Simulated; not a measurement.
# BaMn2Ge2, ωPBEh: a self-consistent calculation at fixed positions

Program: an electronic-structure code (development build), plane waves with its own PAW datasets. The cell is a known structure type with other elements put in, at an estimated volume. It was generated, and needn't be a real material.

## Input

Lengths are in Å, energies in eV and positions fractional. Keys for the starting density, mixing and convergence are left out.

```yaml
crystal:
  lattice:
    - [0.0, 4.40172217, 0.0]
    - [4.40172217, 0.0, 0.0]
    - [2.20086058, 2.20086058, -5.80549291]
  atoms:
    - { symbol: Ba, position: [0.0, 0.0, 0.0] }
    - { symbol: Mn, position: [0.75, 0.25, 0.5], spin: 4.5 }
    - { symbol: Mn, position: [0.25, 0.75, 0.5], spin: 4.5 }
    - { symbol: Ge, position: [0.33842, 0.33842, 0.32316] }
    - { symbol: Ge, position: [0.66158, 0.66158, 0.67684] }
kpoints:
  mp_grid: { grid: [3, 3, 2], shift: [0, 0, 0] }
magnetization:
  spin_polarized: true
scf:
  occupations: { method: fermi_dirac }
hamiltonian:
  pseudopotentials: { kind: paw }
  xc: wpbeh
basis:
  ecutwfc: 420
```

## Result

The hybrid ran on the mesh above. Its free energy and density were then corrected to a 5×5×3 mesh, by adding the change that a PBE run showed between the two meshes.

- Free energy: -22340.4854 eV per cell, -4468.0971 eV per atom (its zero depends on the PAW datasets)
- Valence electrons: 68
- k-points at the start of the run: 8
- Spin: collinear
- Total spin moment of the cell: about 8.3 μB

Electrons near each atom are the smooth valence density's integral over a sphere (radii in Å: Ba 1.40, Mn 1.40, Ge 1.40). The spheres may overlap, only waves up to 11 Å⁻¹ are summed, and the values aren't ionic charges. The spin moments are the program's own, from other spheres that don't overlap.

| Atom | Electrons | Spin moment, μB |
|---|---|---|
| Ba 1 | 7.38 | 0.06 |
| Mn 2 | 14.37 | 3.88 |
| Mn 3 | 14.37 | 3.88 |
| Ge 4 | 13.27 | -0.17 |
| Ge 5 | 13.27 | -0.17 |

Long-wave Fourier components of the smooth valence density, as its integral over the cell times exp(-iG·r), in electrons:

| h k l | d, Å | Re | Im |
|---|---|---|---|
| 0 0 1 | 5.806 | -30.7 | 0.00 |
| 0 1 0 | 4.116 | -6.61 | 0.00 |
| 0 1 1 | 4.116 | -6.62 | 0.00 |
| 1 0 0 | 4.116 | -6.61 | 0.00 |
| 1 0 1 | 4.116 | -6.62 | 0.00 |
| 1 1 1 | 3.112 | 2.42 | 0.00 |
| 1 -1 0 | 3.112 | 2.40 | 0.00 |
| 0 1 -1 | 2.907 | 22.2 | 0.00 |
| 1 0 -1 | 2.907 | 22.2 | 0.00 |
| 0 1 2 | 2.907 | 22.2 | 0.00 |
| 1 0 2 | 2.907 | 22.2 | 0.00 |
| 0 0 2 | 2.903 | 11.8 | 0.00 |
| 1 1 0 | 2.743 | 14.2 | 0.00 |
| 1 1 2 | 2.743 | 14.2 | 0.00 |

This state isn't known to be the ground state.
